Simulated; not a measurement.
# Ag2Si2Gd, PBE: a self-consistent calculation at fixed positions

Program: an electronic-structure code (development build), plane waves with its own PAW datasets. The cell is a known structure type with other elements put in, then strained and with its atoms displaced. It was generated, and needn't be a real material.

## Input

Lengths are in Å, energies in eV and positions fractional. Keys for the starting density, mixing and convergence are left out.

```yaml
crystal:
  lattice:
    - [0.021116, 4.002564, 0.01691]
    - [4.229645, 0.021116, -0.020039]
    - [2.15091, 1.990297, -5.046449]
  atoms:
    - { symbol: Ag, position: [0.748944, 0.264642, 0.49452] }
    - { symbol: Ag, position: [0.219016, 0.752323, 0.521517] }
    - { symbol: Si, position: [0.341914, 0.378631, 0.285863] }
    - { symbol: Si, position: [0.600063, 0.636381, 0.749952] }
    - { symbol: Gd, position: [0.988649, 0.002391, 0.014688] }
kpoints:
  mp_grid: { grid: [5, 5, 4], shift: [0.0, 0.5, 0.0] }
magnetization:
  spin_polarized: false
scf:
  occupations: { method: fermi_dirac }
  lower_state_search: "off"
hamiltonian:
  pseudopotentials: { kind: paw }
  xc: pbe
basis:
  ecutwfc: 420
```

## Result

- Free energy: -25778.1337 eV per cell, -5155.6267 eV per atom (its zero depends on the PAW datasets)
- Energy extrapolated to zero smearing: -25777.7025 eV per cell
- Valence electrons: 64
- k-points at the start of the run: 51
- Spin: not polarised

Electrons near each atom are the smooth valence density's integral over a sphere (radii in Å: Ag 1.40, Si 1.40, Gd 1.40). The spheres may overlap, only waves up to 11 Å⁻¹ are summed, and the values aren't ionic charges.

| Atom | Electrons |
|---|---|
| Ag 1 | 18.67 |
| Ag 2 | 18.66 |
| Si 3 | 3.91 |
| Si 4 | 3.76 |
| Gd 5 | 15.86 |

Long-wave Fourier components of the smooth valence density, as its integral over the cell times exp(-iG·r), in electrons:

| h k l | d, Å | Re | Im |
|---|---|---|---|
| 0 0 1 | 5.045 | -18.4 | 0.35 |
| 0 1 1 | 3.914 | 8.87 | -0.82 |
| 0 1 0 | 3.887 | 8.91 | 0.00 |
| 1 0 0 | 3.731 | 12.6 | 0.70 |
| 1 0 1 | 3.709 | 9.80 | -0.44 |
| 1 1 1 | 2.922 | -12.4 | -0.24 |
| 1 -1 0 | 2.892 | -12.2 | -2.43 |
| 0 1 2 | 2.645 | 13.3 | -2.63 |
| 0 1 -1 | 2.620 | 13.1 | 0.78 |
| 1 0 -1 | 2.586 | 6.05 | 1.19 |
| 1 0 2 | 2.564 | 8.33 | -1.07 |
| 1 1 2 | 2.529 | 30.4 | -2.29 |
| 1 1 0 | 2.528 | 30.4 | 1.51 |
| 1 -1 -1 | 2.523 | 29.7 | 5.89 |

This state isn't known to be the ground state.
